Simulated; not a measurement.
# Yb2S6La2, PBE: a self-consistent calculation at fixed positions

Program: an electronic-structure code (development build), plane waves with its own PAW datasets. The cell matches entry 1532896 of the Crystallography Open Database, at 1.013 times its volume per atom.

## Input

Lengths are in Å, energies in eV and positions fractional. Keys for the starting density, mixing and convergence are left out.

```yaml
crystal:
  lattice:
    - [1.9704458, 6.34351173, 0.0]
    - [1.9704458, -6.34351173, 0.0]
    - [0.0, 0.0, -9.55544183]
  atoms:
    - { symbol: Yb, position: [0.0, 0.0, 0.0], spin: 1.0 }
    - { symbol: Yb, position: [0.0, 0.0, 0.5], spin: 1.0 }
    - { symbol: S, position: [0.3585, 0.6415, 0.9389] }
    - { symbol: S, position: [0.6415, 0.3585, 0.4389] }
    - { symbol: S, position: [0.6415, 0.3585, 0.0611] }
    - { symbol: S, position: [0.3585, 0.6415, 0.5611] }
    - { symbol: S, position: [0.0835, 0.9165, 0.75] }
    - { symbol: S, position: [0.9165, 0.0835, 0.25] }
    - { symbol: La, position: [0.74651, 0.25349, 0.75] }
    - { symbol: La, position: [0.25349, 0.74651, 0.25] }
kpoints:
  mp_grid: { grid: [5, 5, 2], shift: [0.5, 0.5, 0.0] }
magnetization:
  spin_polarized: true
scf:
  occupations: { method: fermi_dirac }
hamiltonian:
  pseudopotentials: { kind: paw }
  xc: pbe
basis:
  ecutwfc: 420
```

## Result

- Free energy: -45522.1359 eV per cell, -4552.2136 eV per atom (its zero depends on the PAW datasets)
- Energy extrapolated to zero smearing: -45521.9362 eV per cell
- Valence electrons: 106
- k-points at the start of the run: 18
- Spin: collinear
- Total spin moment of the cell: about 1.1 μB

Electrons near each atom are the smooth valence density's integral over a sphere (radii in Å: Yb 1.40, S 1.32, La 1.40). The spheres may overlap, only waves up to 11 Å⁻¹ are summed, and the values aren't ionic charges. The spin moments are the program's own, from other spheres that don't overlap.

| Atom | Electrons | Spin moment, μB |
|---|---|---|
| Yb 1 | 22.05 | 0.46 |
| Yb 2 | 22.05 | 0.46 |
| S 3 | 5.34 | 0.03 |
| S 4 | 5.34 | 0.03 |
| S 5 | 5.34 | 0.03 |
| S 6 | 5.34 | 0.03 |
| S 7 | 5.45 | 0.02 |
| S 8 | 5.45 | 0.02 |
| La 9 | 8.13 | 0.00 |
| La 10 | 8.13 | 0.00 |

Long-wave Fourier components of the smooth valence density, as its integral over the cell times exp(-iG·r), in electrons:

| h k l | d, Å | Re | Im |
|---|---|---|---|
| 1 -1 0 | 6.343 | 27.2 | 0.00 |
| 1 -1 1 | 5.285 | 1.98 | 0.00 |
| 1 -1 -1 | 5.285 | -1.98 | 0.00 |
| 0 0 2 | 4.778 | 30.0 | 0.00 |
| 1 -1 2 | 3.816 | 42.1 | 0.00 |
| 1 -1 -2 | 3.816 | 42.1 | 0.00 |
| 0 1 0 | 3.764 | 33.5 | 0.00 |
| 1 0 0 | 3.764 | 33.5 | 0.00 |
| 0 1 1 | 3.502 | 2.67 | 0.00 |
| 0 1 -1 | 3.502 | -2.67 | 0.00 |
| 1 0 1 | 3.502 | -2.67 | 0.00 |
| 1 0 -1 | 3.502 | 2.67 | 0.00 |
| 2 -2 0 | 3.172 | 28.8 | 0.00 |
| 2 -2 1 | 3.010 | 5.57 | 0.00 |

This state isn't known to be the ground state.
